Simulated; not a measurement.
# TiAl15As16, PBE: a self-consistent calculation at fixed positions

Program: an electronic-structure code (development build), plane waves with its own PAW datasets. The cell is a crystal's, with a point defect. It was generated, and needn't be a real material.

## Input

Lengths are in Å, energies in eV and positions fractional. Keys for the starting density, mixing and convergence are left out.

```yaml
crystal:
  lattice:
    - [-5.64205389, 5.64205389, 5.64205389]
    - [5.64205389, -5.64205389, 5.64205389]
    - [5.64205389, 5.64205389, -5.64205389]
  atoms:
    - { symbol: Ti, position: [0.0, 0.0, 0.0], spin: 1.0 }
    - { symbol: Al, position: [0.0, 0.25, 0.75] }
    - { symbol: Al, position: [0.0, 0.5, 0.5] }
    - { symbol: Al, position: [0.0, 0.75, 0.25] }
    - { symbol: Al, position: [0.25, 0.0, 0.75] }
    - { symbol: Al, position: [0.25, 0.25, 0.5] }
    - { symbol: Al, position: [0.25, 0.5, 0.25] }
    - { symbol: Al, position: [0.25, 0.75, 0.0] }
    - { symbol: Al, position: [0.5, 0.0, 0.5] }
    - { symbol: Al, position: [0.5, 0.25, 0.25] }
    - { symbol: Al, position: [0.5, 0.5, 0.0] }
    - { symbol: Al, position: [0.5, 0.75, 0.75] }
    - { symbol: Al, position: [0.75, 0.0, 0.25] }
    - { symbol: Al, position: [0.75, 0.25, 0.0] }
    - { symbol: Al, position: [0.75, 0.5, 0.75] }
    - { symbol: Al, position: [0.75, 0.75, 0.5] }
    - { symbol: As, position: [0.254260999, 0.254260999, 0.254260999] }
    - { symbol: As, position: [0.25, 0.5, 0.0] }
    - { symbol: As, position: [0.25, 0.75, 0.75] }
    - { symbol: As, position: [0.25, 0.0, 0.5] }
    - { symbol: As, position: [0.5, 0.25, 0.0] }
    - { symbol: As, position: [0.5, 0.5, 0.75] }
    - { symbol: As, position: [0.5, 0.75, 0.5] }
    - { symbol: As, position: [0.5, 0.0, 0.25] }
    - { symbol: As, position: [0.75, 0.25, 0.75] }
    - { symbol: As, position: [0.75, 0.5, 0.5] }
    - { symbol: As, position: [0.75, 0.75, 0.25] }
    - { symbol: As, position: [0.745739001, 0.0, 0.0] }
    - { symbol: As, position: [0.0, 0.25, 0.5] }
    - { symbol: As, position: [0.0, 0.5, 0.25] }
    - { symbol: As, position: [0.0, 0.745739001, 0.0] }
    - { symbol: As, position: [0.0, 0.0, 0.745739001] }
kpoints:
  mp_grid: { grid: [3, 3, 3], shift: [0.5, 0.5, 0.5] }
magnetization:
  spin_polarized: true
scf:
  occupations: { method: fermi_dirac, width: 0.0741 }
hamiltonian:
  pseudopotentials: { kind: paw }
  xc: pbe
basis:
  ecutwfc: 420
```

## Result

- Free energy: -88274.6310 eV per cell, -2758.5822 eV per atom (its zero depends on the PAW datasets)
- Energy extrapolated to zero smearing: -88274.5808 eV per cell
- Valence electrons: 297
- k-points at the start of the run: 4
- Spin: collinear

Electrons near each atom are the smooth valence density's integral over a sphere (radii in Å: Ti 1.40, Al 1.40, As 1.40). The spheres may overlap, only waves up to 11 Å⁻¹ are summed, and the values aren't ionic charges. The spin moments are the program's own, from other spheres that don't overlap.

| Atom | Electrons | Spin moment, μB |
|---|---|---|
| Ti 1 | 10.95 | 0.72 |
| Al 2 | 2.25 | 0.00 |
| Al 3 | 2.24 | 0.00 |
| Al 4 | 2.25 | 0.00 |
| Al 5 | 2.25 | 0.00 |
| Al 6 | 2.25 | 0.00 |
| Al 7 | 2.25 | 0.00 |
| Al 8 | 2.25 | 0.00 |
| Al 9 | 2.24 | 0.00 |
| Al 10 | 2.25 | 0.00 |
| Al 11 | 2.24 | 0.00 |
| Al 12 | 2.25 | 0.00 |
| Al 13 | 2.25 | 0.00 |
| Al 14 | 2.25 | 0.00 |
| Al 15 | 2.25 | 0.00 |
| Al 16 | 2.25 | 0.00 |
| As 17 | 14.37 | -0.01 |
| As 18 | 14.33 | 0.00 |
| As 19 | 14.33 | 0.00 |
| As 20 | 14.33 | 0.00 |
| As 21 | 14.33 | 0.00 |
| As 22 | 14.33 | 0.00 |
| As 23 | 14.33 | 0.00 |
| As 24 | 14.33 | 0.00 |
| As 25 | 14.33 | 0.00 |
| As 26 | 14.33 | 0.00 |
| As 27 | 14.33 | 0.00 |
| As 28 | 14.37 | -0.01 |
| As 29 | 14.33 | 0.00 |
| As 30 | 14.33 | 0.00 |
| As 31 | 14.37 | -0.01 |
| As 32 | 14.37 | -0.01 |

Long-wave Fourier components of the smooth valence density, as its integral over the cell times exp(-iG·r), in electrons:

| h k l | d, Å | Re | Im |
|---|---|---|---|
| 0 0 1 | 7.979 | 7.86 | 0.00 |
| 0 1 0 | 7.979 | 7.86 | 0.00 |
| 0 1 -1 | 7.979 | 7.86 | 0.00 |
| 1 0 0 | 7.979 | 7.86 | 0.00 |
| 1 0 -1 | 7.979 | 7.86 | 0.00 |
| 1 -1 0 | 7.979 | 7.86 | 0.00 |
| 1 1 -1 | 5.642 | 6.84 | 0.00 |
| 1 -1 1 | 5.642 | 6.84 | 0.00 |
| 1 -1 -1 | 5.642 | 6.84 | 0.00 |
| 0 1 1 | 4.607 | 7.30 | 0.68 |
| 0 1 -2 | 4.607 | 7.30 | 0.68 |
| 0 2 -1 | 4.607 | 7.30 | -0.68 |
| 1 0 1 | 4.607 | 7.30 | 0.68 |
| 1 0 -2 | 4.607 | 7.30 | 0.68 |

This state isn't known to be the ground state.
